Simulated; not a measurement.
# Sr2Mg2F8, PBEsol: a self-consistent calculation at fixed positions

Program: an electronic-structure code (development build), plane waves with its own PAW datasets. The cell is strained, with displaced atoms. It was generated, and needn't be a real material.

## Input

Lengths are in Å, energies in eV and positions fractional. Keys for the starting density, mixing and convergence are left out.

```yaml
crystal:
  lattice:
    - [3.9414, 0.007255, 0.006817]
    - [1.957351, -7.411336, -0.001871]
    - [-0.009762, -0.004109, -5.517761]
  atoms:
    - { symbol: Sr, position: [0.33237, 0.323733, 0.910045] }
    - { symbol: Sr, position: [0.663689, 0.677025, 0.434093] }
    - { symbol: Mg, position: [0.961431, 0.142639, 0.402437] }
    - { symbol: Mg, position: [0.125294, 0.85613, 0.91088] }
    - { symbol: F, position: [0.771768, 0.358091, 0.675411] }
    - { symbol: F, position: [0.101543, 0.69133, 0.187585] }
    - { symbol: F, position: [0.007201, 0.929044, 0.549891] }
    - { symbol: F, position: [0.986795, 0.057938, 0.048239] }
    - { symbol: F, position: [0.774424, 0.395234, 0.228654] }
    - { symbol: F, position: [0.179287, 0.603797, 0.703038] }
    - { symbol: F, position: [0.414939, 0.169411, 0.367107] }
    - { symbol: F, position: [0.558317, 0.827404, 0.899272] }
kpoints:
  mp_grid: { grid: [5, 3, 3], shift: [0.5, 0.5, 0.5] }
magnetization:
  spin_polarized: false
scf:
  occupations: { method: fermi_dirac }
  lower_state_search: "off"
hamiltonian:
  pseudopotentials: { kind: paw }
  xc: pbesol
basis:
  ecutwfc: 420
```

## Result

- Free energy: -17232.2695 eV per cell, -1436.0225 eV per atom (its zero depends on the PAW datasets)
- Energy extrapolated to zero smearing: -17232.2695 eV per cell
- Valence electrons: 96
- k-points at the start of the run: 23
- Spin: not polarised

Electrons near each atom are the smooth valence density's integral over a sphere (radii in Å: Sr 1.40, Mg 1.40, F 0.96). The spheres may overlap, only waves up to 11 Å⁻¹ are summed, and the values aren't ionic charges.

| Atom | Electrons |
|---|---|
| Sr 1 | 8.06 |
| Sr 2 | 8.09 |
| Mg 3 | 10.07 |
| Mg 4 | 11.18 |
| F 5 | 6.73 |
| F 6 | 6.75 |
| F 7 | 6.77 |
| F 8 | 6.80 |
| F 9 | 6.72 |
| F 10 | 6.73 |
| F 11 | 6.74 |
| F 12 | 6.79 |

Long-wave Fourier components of the smooth valence density, as its integral over the cell times exp(-iG·r), in electrons:

| h k l | d, Å | Re | Im |
|---|---|---|---|
| 0 1 0 | 7.415 | 5.20 | 1.73 |
| 0 0 1 | 5.518 | -0.84 | -0.80 |
| 0 1 1 | 4.430 | -5.59 | 4.07 |
| 0 1 -1 | 4.423 | 10.8 | 9.07 |
| 1 0 0 | 3.813 | 17.6 | -1.45 |
| 1 1 0 | 3.806 | 19.1 | -2.07 |
| 0 2 0 | 3.708 | -11.4 | 2.46 |
| 1 0 -1 | 3.142 | -8.18 | -7.39 |
| 1 1 -1 | 3.137 | 5.53 | 2.92 |
| 1 0 1 | 3.131 | 5.56 | -13.6 |
| 1 1 1 | 3.128 | -4.66 | 6.28 |
| 1 -1 0 | 3.087 | 2.59 | -7.93 |
| 0 2 1 | 3.079 | -19.0 | 18.6 |
| 1 2 0 | 3.076 | 2.48 | -2.43 |

This state isn't known to be the ground state.
